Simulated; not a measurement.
# Na2Os2F6, r2SCAN50: a self-consistent calculation at fixed positions

Program: an electronic-structure code (development build), plane waves with its own PAW datasets. The cell is a known structure type with other elements put in, at an estimated volume. It was generated, and needn't be a real material.

## Input

Lengths are in Å, energies in eV and positions fractional. Keys for the starting density, mixing and convergence are left out.

```yaml
crystal:
  lattice:
    - [3.194165, 0.0, 0.0]
    - [1.597082, -5.19614, 0.0]
    - [0.0, 0.0, -7.592878]
  atoms:
    - { symbol: Na, position: [0.7457, 0.5086, 0.75] }
    - { symbol: Na, position: [0.2543, 0.4914, 0.25] }
    - { symbol: Os, position: [0.0, 0.0, 0.0] }
    - { symbol: Os, position: [0.0, 0.0, 0.5] }
    - { symbol: F, position: [0.0842, 0.8316, 0.75] }
    - { symbol: F, position: [0.9158, 0.1684, 0.25] }
    - { symbol: F, position: [0.6278, 0.7444, 0.0563] }
    - { symbol: F, position: [0.3722, 0.2556, 0.5563] }
    - { symbol: F, position: [0.3722, 0.2556, 0.9437] }
    - { symbol: F, position: [0.6278, 0.7444, 0.4437] }
kpoints:
  mp_grid: { grid: [4, 2, 2], shift: [0, 0, 0] }
magnetization:
  spin_polarized: false
scf:
  occupations: { method: fermi_dirac, width: 0.0288 }
hamiltonian:
  pseudopotentials: { kind: paw }
  xc: r2scan50
basis:
  ecutwfc: 500
```

## Result

The hybrid ran on the mesh above. Its free energy and density were then corrected to a 6×4×3 mesh, by adding the change that an r2SCAN run showed between the two meshes.

- Free energy: -30609.5579 eV per cell, -3060.9558 eV per atom (its zero depends on the PAW datasets)
- Valence electrons: 92
- k-points at the start of the run: 12
- Spin: not polarised

Electrons near each atom are the smooth valence density's integral over a sphere (radii in Å: Na 1.40, Os 1.40, F 0.96). The spheres may overlap, only waves up to 11 Å⁻¹ are summed, and the values aren't ionic charges.

| Atom | Electrons |
|---|---|
| Na 1 | 8.25 |
| Na 2 | 8.25 |
| Os 3 | 14.78 |
| Os 4 | 14.78 |
| F 5 | 6.83 |
| F 6 | 6.83 |
| F 7 | 6.81 |
| F 8 | 6.81 |
| F 9 | 6.81 |
| F 10 | 6.81 |

Long-wave Fourier components of the smooth valence density, as its integral over the cell times exp(-iG·r), in electrons:

| h k l | d, Å | Re | Im |
|---|---|---|---|
| 0 1 0 | 5.196 | 15.7 | 0.00 |
| 0 1 1 | 4.288 | -3.02 | 0.00 |
| 0 1 -1 | 4.288 | 3.02 | 0.00 |
| 0 0 2 | 3.796 | 13.7 | 0.00 |
| 0 1 2 | 3.065 | 25.8 | 0.00 |
| 0 1 -2 | 3.065 | 25.8 | 0.00 |
| 1 0 0 | 3.053 | 12.3 | 0.00 |
| 1 1 0 | 3.053 | 12.3 | 0.00 |
| 1 0 1 | 2.833 | -2.33 | 0.00 |
| 1 0 -1 | 2.833 | 2.33 | 0.00 |
| 1 1 1 | 2.833 | 2.33 | 0.00 |
| 1 1 -1 | 2.833 | -2.33 | 0.00 |
| 0 2 0 | 2.598 | 2.54 | 0.00 |
| 0 2 1 | 2.458 | -7.32 | 0.00 |

This state isn't known to be the ground state.
